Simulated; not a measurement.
# BiNCa3, PBE: a self-consistent calculation at fixed positions

Program: an electronic-structure code (development build), plane waves with its own PAW datasets. The cell is a known structure type with other elements put in, at an estimated volume. It was generated, and needn't be a real material.

## Input

Lengths are in Å, energies in eV and positions fractional. Keys for the starting density, mixing and convergence are left out.

```yaml
crystal:
  lattice:
    - [5.000764, 0.0, 0.0]
    - [0.0, 5.000764, 0.0]
    - [0.0, 0.0, 5.000764]
  atoms:
    - { symbol: Bi, position: [0.5, 0.5, 0.5] }
    - { symbol: "N", position: [0.0, 0.0, 0.0] }
    - { symbol: Ca, position: [0.0, 0.5, 0.5] }
    - { symbol: Ca, position: [0.5, 0.0, 0.5] }
    - { symbol: Ca, position: [0.5, 0.5, 0.0] }
kpoints:
  mp_grid: { grid: [4, 4, 4], shift: [0.0, 0.0, 0.0] }
magnetization:
  spin_polarized: false
scf:
  occupations: { method: fermi_dirac }
  lower_state_search: "off"
hamiltonian:
  pseudopotentials: { kind: paw }
  xc: pbe
basis:
  ecutwfc: 420
```

## Result

- Free energy: -18222.9826 eV per cell, -3644.5965 eV per atom (its zero depends on the PAW datasets)
- Energy extrapolated to zero smearing: -18222.9762 eV per cell
- Valence electrons: 50
- k-points at the start of the run: 10
- Spin: not polarised

Electrons near each atom are the smooth valence density's integral over a sphere (radii in Å: Bi 1.40, N 1.02, Ca 1.40). The spheres may overlap, only waves up to 11 Å⁻¹ are summed, and the values aren't ionic charges.

| Atom | Electrons |
|---|---|
| Bi 1 | 13.85 |
| N 2 | 4.25 |
| Ca 3 | 8.84 |
| Ca 4 | 8.84 |
| Ca 5 | 8.84 |

Long-wave Fourier components of the smooth valence density, as its integral over the cell times exp(-iG·r), in electrons:

| h k l | d, Å | Re | Im |
|---|---|---|---|
| 0 0 1 | 5.001 | -15.0 | 0.00 |
| 0 1 0 | 5.001 | -15.0 | 0.00 |
| 1 0 0 | 5.001 | -15.0 | 0.00 |
| 0 1 1 | 3.536 | 7.06 | 0.00 |
| 0 1 -1 | 3.536 | 7.06 | 0.00 |
| 1 0 1 | 3.536 | 7.06 | 0.00 |
| 1 0 -1 | 3.536 | 7.06 | 0.00 |
| 1 1 0 | 3.536 | 7.06 | 0.00 |
| 1 -1 0 | 3.536 | 7.06 | 0.00 |
| 1 1 1 | 2.887 | 12.0 | 0.00 |
| 1 1 -1 | 2.887 | 12.0 | 0.00 |
| 1 -1 1 | 2.887 | 12.0 | 0.00 |
| 1 -1 -1 | 2.887 | 12.0 | 0.00 |
| 0 0 2 | 2.500 | 23.2 | 0.00 |

This state isn't known to be the ground state.
